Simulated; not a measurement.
# Li2CaF8Hf, a composed functional: a self-consistent calculation at fixed positions

Program: an electronic-structure code (development build), plane waves with its own PAW datasets. The cell is strained, with displaced atoms. It was generated, and needn't be a real material.

## Input

Lengths are in Å, energies in eV and positions fractional. Keys for the starting density, mixing and convergence are left out.

```yaml
crystal:
  lattice:
    - [-0.008955, 5.066879, -0.005969]
    - [5.063689, -0.008955, -0.000315]
    - [2.527692, 2.535114, -5.226433]
  atoms:
    - { symbol: Li, position: [0.517362, 0.487578, 0.992644] }
    - { symbol: Ca, position: [0.028995, 0.008161, 0.985784] }
    - { symbol: F, position: [0.566027, 0.686578, 0.195246] }
    - { symbol: F, position: [0.281826, 0.734333, 0.833582] }
    - { symbol: F, position: [0.260809, 0.125468, 0.182933] }
    - { symbol: F, position: [0.896877, 0.433503, 0.82104] }
    - { symbol: F, position: [0.002786, 0.626935, 0.363216] }
    - { symbol: F, position: [0.381346, 0.377635, 0.632725] }
    - { symbol: F, position: [0.658255, 0.050529, 0.330762] }
    - { symbol: F, position: [0.961041, 0.981005, 0.641843] }
    - { symbol: Hf, position: [0.259206, 0.749727, 0.484276] }
    - { symbol: Li, position: [0.74658, 0.238811, 0.496145] }
kpoints:
  mp_grid: { grid: [4, 4, 4], shift: [0.5, 0.5, 0.5] }
magnetization:
  spin_polarized: false
scf:
  occupations: { method: fermi_dirac }
  lower_state_search: "off"
hamiltonian:
  pseudopotentials: { kind: paw }
  xc: { exchange: { rpbe: 0.67, b88: 0.33 }, correlation: pbe }
basis:
  ecutwfc: 420
```

## Result

- Free energy: -24474.4720 eV per cell, -2039.5393 eV per atom (its zero depends on the PAW datasets)
- Energy extrapolated to zero smearing: -24474.4720 eV per cell
- Valence electrons: 98
- k-points at the start of the run: 32
- Spin: not polarised

Electrons near each atom are the smooth valence density's integral over a sphere (radii in Å: Li 1.40, Ca 1.40, F 0.96, Hf 1.40). The spheres may overlap, only waves up to 11 Å⁻¹ are summed, and the values aren't ionic charges.

| Atom | Electrons |
|---|---|
| Li 1 | 3.57 |
| Ca 2 | 8.69 |
| F 3 | 6.80 |
| F 4 | 6.77 |
| F 5 | 6.80 |
| F 6 | 6.79 |
| F 7 | 6.81 |
| F 8 | 6.82 |
| F 9 | 6.78 |
| F 10 | 6.78 |
| Hf 11 | 24.50 |
| Li 12 | 3.60 |

Long-wave Fourier components of the smooth valence density, as its integral over the cell times exp(-iG·r), in electrons:

| h k l | d, Å | Re | Im |
|---|---|---|---|
| 0 0 1 | 5.223 | -19.0 | -2.71 |
| 1 0 1 | 4.563 | 5.69 | 23.5 |
| 0 1 1 | 4.557 | 6.85 | -24.0 |
| 0 1 0 | 4.556 | 4.18 | 22.3 |
| 1 0 0 | 4.555 | 5.74 | -23.6 |
| 1 -1 0 | 3.588 | -12.9 | 0.20 |
| 1 1 1 | 3.575 | -14.8 | -3.35 |
| 1 -1 1 | 2.960 | 21.0 | -0.97 |
| 1 -1 -1 | 2.955 | 22.2 | -2.71 |
| 1 1 2 | 2.953 | 25.1 | 3.71 |
| 1 1 0 | 2.948 | 25.1 | 0.13 |
| 1 0 2 | 2.873 | 1.09 | -7.11 |
| 0 1 2 | 2.869 | -8.11 | 6.40 |
| 0 1 -1 | 2.869 | -2.72 | -6.66 |

This state isn't known to be the ground state.
